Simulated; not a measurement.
# Pd4Sb4Se4, a composed functional: a self-consistent calculation at fixed positions

Program: an electronic-structure code (development build), plane waves with its own PAW datasets. The cell is a slab in vacuum. It was generated, and needn't be a real material.

## Input

Lengths are in Å, energies in eV and positions fractional. Keys for the starting density, mixing and convergence are left out.

```yaml
crystal:
  lattice:
    - [6.230364, 0.0, 0.0]
    - [0.05904, 6.334131, 0.0]
    - [0.0, 0.0, 17.06549]
  atoms:
    - { symbol: Pd, position: [0.23603, 0.747388, 0.103959] }
    - { symbol: Pd, position: [0.257061, 0.265016, 0.297647] }
    - { symbol: Pd, position: [0.716948, 0.808182, 0.287996] }
    - { symbol: Pd, position: [0.733109, 0.240096, 0.102668] }
    - { symbol: Sb, position: [0.174715, 0.123063, 0.056847] }
    - { symbol: Sb, position: [0.395502, 0.911166, 0.239333] }
    - { symbol: Sb, position: [0.636748, 0.37836, 0.319544] }
    - { symbol: Sb, position: [0.870734, 0.638622, 0.135749] }
    - { symbol: Se, position: [0.682992, 0.888897, 0.0655] }
    - { symbol: Se, position: [0.842163, 0.146579, 0.240402] }
    - { symbol: Se, position: [0.123472, 0.659208, 0.341471] }
    - { symbol: Se, position: [0.402662, 0.425868, 0.140761] }
kpoints:
  mp_grid: { grid: [3, 3, 1], shift: [0.0, 0.0, 0.0] }
magnetization:
  spin_polarized: false
scf:
  occupations: { method: gaussian, width: 0.1188 }
  lower_state_search: "off"
hamiltonian:
  pseudopotentials: { kind: paw }
  xc: { exchange: r2scan, correlation: pbe }
basis:
  ecutwfc: 500
```

## Result

- Free energy: -75844.7156 eV per cell, -6320.3930 eV per atom (its zero depends on the PAW datasets)
- Energy extrapolated to zero smearing: -75844.7017 eV per cell
- Valence electrons: 196
- k-points at the start of the run: 5
- Spin: not polarised

Electrons near each atom are the smooth valence density's integral over a sphere (radii in Å: Pd 1.40, Sb 1.40, Se 1.40). The spheres may overlap, only waves up to 11 Å⁻¹ are summed, and the values aren't ionic charges.

| Atom | Electrons |
|---|---|
| Pd 1 | 17.55 |
| Pd 2 | 17.27 |
| Pd 3 | 17.51 |
| Pd 4 | 17.46 |
| Sb 5 | 12.94 |
| Sb 6 | 13.23 |
| Sb 7 | 13.14 |
| Sb 8 | 13.26 |
| Se 9 | 15.33 |
| Se 10 | 15.31 |
| Se 11 | 14.86 |
| Se 12 | 15.18 |

Long-wave Fourier components of the smooth valence density, as its integral over the cell times exp(-iG·r), in electrons:

| h k l | d, Å | Re | Im |
|---|---|---|---|
| 0 0 1 | 17.066 | 53.8 | -147 |
| 0 0 2 | 8.533 | -47.8 | -43.1 |
| 0 1 0 | 6.334 | 6.59 | 1.34 |
| 1 0 0 | 6.230 | -7.67 | 6.10 |
| 0 1 1 | 5.938 | 14.0 | -0.17 |
| 0 1 -1 | 5.938 | 14.2 | 1.02 |
| 1 0 1 | 5.852 | 2.89 | 12.9 |
| 1 0 -1 | 5.852 | -9.14 | -2.95 |
| 0 0 3 | 5.689 | 19.8 | -18.2 |
| 0 1 2 | 5.086 | 5.41 | -4.02 |
| 0 1 -2 | 5.086 | 2.49 | 12.9 |
| 1 0 2 | 5.032 | 14.7 | -0.52 |
| 1 0 -2 | 5.032 | 0.66 | -10.6 |
| 1 1 0 | 4.463 | 2.91 | 17.7 |

This state isn't known to be the ground state.
